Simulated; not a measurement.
# Ge8S8, r2SCAN: a self-consistent calculation at fixed positions

Program: an electronic-structure code (development build), plane waves with its own PAW datasets. The cell is a slab in vacuum. It was generated, and needn't be a real material.

## Input

Lengths are in Å, energies in eV and positions fractional. Keys for the starting density, mixing and convergence are left out.

```yaml
crystal:
  lattice:
    - [10.28642, 0.0, 0.0]
    - [-0.119047, 3.596821, 0.0]
    - [0.0, 0.0, 17.562706]
  atoms:
    - { symbol: Ge, position: [0.385603, 0.225402, 0.04918] }
    - { symbol: Ge, position: [0.361877, 0.273834, 0.286952] }
    - { symbol: Ge, position: [0.121407, 0.729433, 0.165384] }
    - { symbol: Ge, position: [0.102483, 0.762014, 0.412315] }
    - { symbol: Ge, position: [0.885747, 0.243805, 0.077048] }
    - { symbol: Ge, position: [0.877155, 0.215619, 0.333315] }
    - { symbol: Ge, position: [0.627568, 0.739247, 0.203552] }
    - { symbol: Ge, position: [0.617258, 0.739825, 0.450611] }
    - { symbol: S, position: [0.133455, 0.269654, 0.029246] }
    - { symbol: S, position: [0.139217, 0.257296, 0.276249] }
    - { symbol: S, position: [0.367922, 0.764797, 0.144404] }
    - { symbol: S, position: [0.349626, 0.765253, 0.386676] }
    - { symbol: S, position: [0.634404, 0.20506, 0.091502] }
    - { symbol: S, position: [0.651545, 0.218493, 0.338308] }
    - { symbol: S, position: [0.859619, 0.751287, 0.214078] }
    - { symbol: S, position: [0.852124, 0.75664, 0.467921] }
kpoints:
  mp_grid: { grid: [2, 5, 1], shift: [0.5, 0.0, 0.0] }
magnetization:
  spin_polarized: false
scf:
  occupations: { method: fermi_dirac }
  lower_state_search: "off"
hamiltonian:
  pseudopotentials: { kind: paw }
  xc: r2scan
basis:
  ecutwfc: 500
```

## Result

- Free energy: -41667.1409 eV per cell, -2604.1963 eV per atom (its zero depends on the PAW datasets)
- Energy extrapolated to zero smearing: -41667.0477 eV per cell
- Valence electrons: 160
- k-points at the start of the run: 5
- Spin: not polarised

Electrons near each atom are the smooth valence density's integral over a sphere (radii in Å: Ge 1.40, S 1.32). The spheres may overlap, only waves up to 11 Å⁻¹ are summed, and the values aren't ionic charges.

| Atom | Electrons |
|---|---|
| Ge 1 | 12.64 |
| Ge 2 | 12.77 |
| Ge 3 | 12.53 |
| Ge 4 | 12.38 |
| Ge 5 | 12.36 |
| Ge 6 | 12.63 |
| Ge 7 | 12.59 |
| Ge 8 | 12.50 |
| S 9 | 5.10 |
| S 10 | 5.35 |
| S 11 | 5.35 |
| S 12 | 5.28 |
| S 13 | 5.24 |
| S 14 | 5.30 |
| S 15 | 5.27 |
| S 16 | 5.17 |

Long-wave Fourier components of the smooth valence density, as its integral over the cell times exp(-iG·r), in electrons:

| h k l | d, Å | Re | Im |
|---|---|---|---|
| 0 0 1 | 17.563 | 2.74 | -103 |
| 1 0 0 | 10.281 | 2.38 | 0.88 |
| 1 0 1 | 8.872 | -2.17 | -13.2 |
| 1 0 -1 | 8.872 | -0.99 | -9.42 |
| 0 0 2 | 8.781 | -1.54 | -0.94 |
| 1 0 2 | 6.677 | -1.15 | 5.40 |
| 1 0 -2 | 6.677 | 2.47 | -0.04 |
| 0 0 3 | 5.854 | 2.65 | -35.8 |
| 2 0 0 | 5.140 | -1.00 | 0.07 |
| 1 0 3 | 5.087 | 4.16 | -17.8 |
| 1 0 -3 | 5.087 | 0.21 | -3.47 |
| 2 0 1 | 4.933 | 1.13 | 17.9 |
| 2 0 -1 | 4.933 | 1.46 | 12.2 |
| 2 0 2 | 4.436 | 7.04 | -0.94 |

This state isn't known to be the ground state.
